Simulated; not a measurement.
# Cu4O8YBa2, PBE +U: a self-consistent calculation at fixed positions

Program: an electronic-structure code (development build), plane waves with its own PAW datasets. The cell matches entry 1540332 of the Crystallography Open Database, at 0.994 times its volume per atom.

## Input

Lengths are in Å, energies in eV and positions fractional. Keys for the starting density, mixing and convergence are left out.

```yaml
crystal:
  lattice:
    - [-3.8469785, 0.0, 0.0]
    - [0.0, -1.93046507, 13.35624469]
    - [0.0, 1.93046507, 13.35624469]
  atoms:
    - { symbol: Cu, position: [0.0, 0.0668, 0.0668], spin: 1.0 }
    - { symbol: Cu, position: [0.0, 0.9332, 0.9332], spin: 1.0 }
    - { symbol: O, position: [0.0, 0.5538, 0.5538] }
    - { symbol: O, position: [0.0, 0.4462, 0.4462] }
    - { symbol: Cu, position: [0.0, 0.21316, 0.21316], spin: 1.0 }
    - { symbol: Cu, position: [0.0, 0.78684, 0.78684], spin: 1.0 }
    - { symbol: "Y", position: [0.5, 0.0, 0.0] }
    - { symbol: O, position: [0.0, 0.14375, 0.14375] }
    - { symbol: O, position: [0.0, 0.85625, 0.85625] }
    - { symbol: O, position: [0.5, 0.05418, 0.05418] }
    - { symbol: O, position: [0.5, 0.94582, 0.94582] }
    - { symbol: O, position: [0.0, 0.71619, 0.71619] }
    - { symbol: O, position: [0.0, 0.28381, 0.28381] }
    - { symbol: Ba, position: [0.5, 0.63154, 0.63154] }
    - { symbol: Ba, position: [0.5, 0.36846, 0.36846] }
kpoints:
  mp_grid: { grid: [5, 5, 5], shift: [0.5, 0.0, 0.0] }
magnetization:
  spin_polarized: true
scf:
  occupations: { method: fermi_dirac }
hamiltonian:
  pseudopotentials: { kind: paw }
  xc: pbe
  hubbard:
    projectors: all-electron-ortho-atomic
    sites: [{ species: Cu, l: d, u: 4.48, j: 0.74 }]
basis:
  ecutwfc: 420
```

## Result

- Free energy: -46769.8763 eV per cell, -3117.9918 eV per atom (its zero depends on the PAW datasets)
- Energy extrapolated to zero smearing: -46769.8294 eV per cell
- Valence electrons: 155
- k-points at the start of the run: 27
- Spin: collinear
- Total spin moment of the cell: about 0.4 μB

Electrons near each atom are the smooth valence density's integral over a sphere (radii in Å: Cu 1.40, O 0.95, Y 1.40, Ba 1.40). The spheres may overlap, only waves up to 11 Å⁻¹ are summed, and the values aren't ionic charges. The spin moments are the program's own, from other spheres that don't overlap.

| Atom | Electrons | Spin moment, μB |
|---|---|---|
| Cu 1 | 19.52 | -0.01 |
| Cu 2 | 19.52 | -0.01 |
| O 3 | 5.61 | -0.01 |
| O 4 | 5.61 | -0.01 |
| Cu 5 | 19.40 | 0.18 |
| Cu 6 | 19.40 | 0.18 |
| Y 7 | 13.13 | 0.00 |
| O 8 | 5.68 | 0.01 |
| O 9 | 5.68 | 0.01 |
| O 10 | 6.33 | 0.00 |
| O 11 | 6.33 | 0.00 |
| O 12 | 5.64 | 0.04 |
| O 13 | 5.64 | 0.04 |
| Ba 14 | 7.43 | 0.00 |
| Ba 15 | 7.43 | 0.00 |

Long-wave Fourier components of the smooth valence density, as its integral over the cell times exp(-iG·r), in electrons:

| h k l | d, Å | Re | Im |
|---|---|---|---|
| 0 1 1 | 13.356 | 5.30 | 0.00 |
| 0 2 2 | 6.678 | 13.4 | 0.00 |
| 0 3 3 | 4.452 | -28.2 | 0.00 |
| 1 0 0 | 3.847 | 67.9 | 0.00 |
| 0 0 1 | 3.821 | 40.1 | 0.00 |
| 0 1 0 | 3.821 | 40.1 | 0.00 |
| 1 1 1 | 3.697 | -23.7 | 0.00 |
| 1 -1 -1 | 3.697 | -23.7 | 0.00 |
| 0 1 2 | 3.542 | -0.10 | 0.00 |
| 0 2 1 | 3.542 | -0.10 | 0.00 |
| 0 4 4 | 3.339 | -37.1 | 0.00 |
| 1 2 2 | 3.333 | 14.9 | 0.00 |
| 1 -2 -2 | 3.333 | 14.9 | 0.00 |
| 0 2 3 | 3.129 | 11.9 | 0.00 |

This state isn't known to be the ground state.
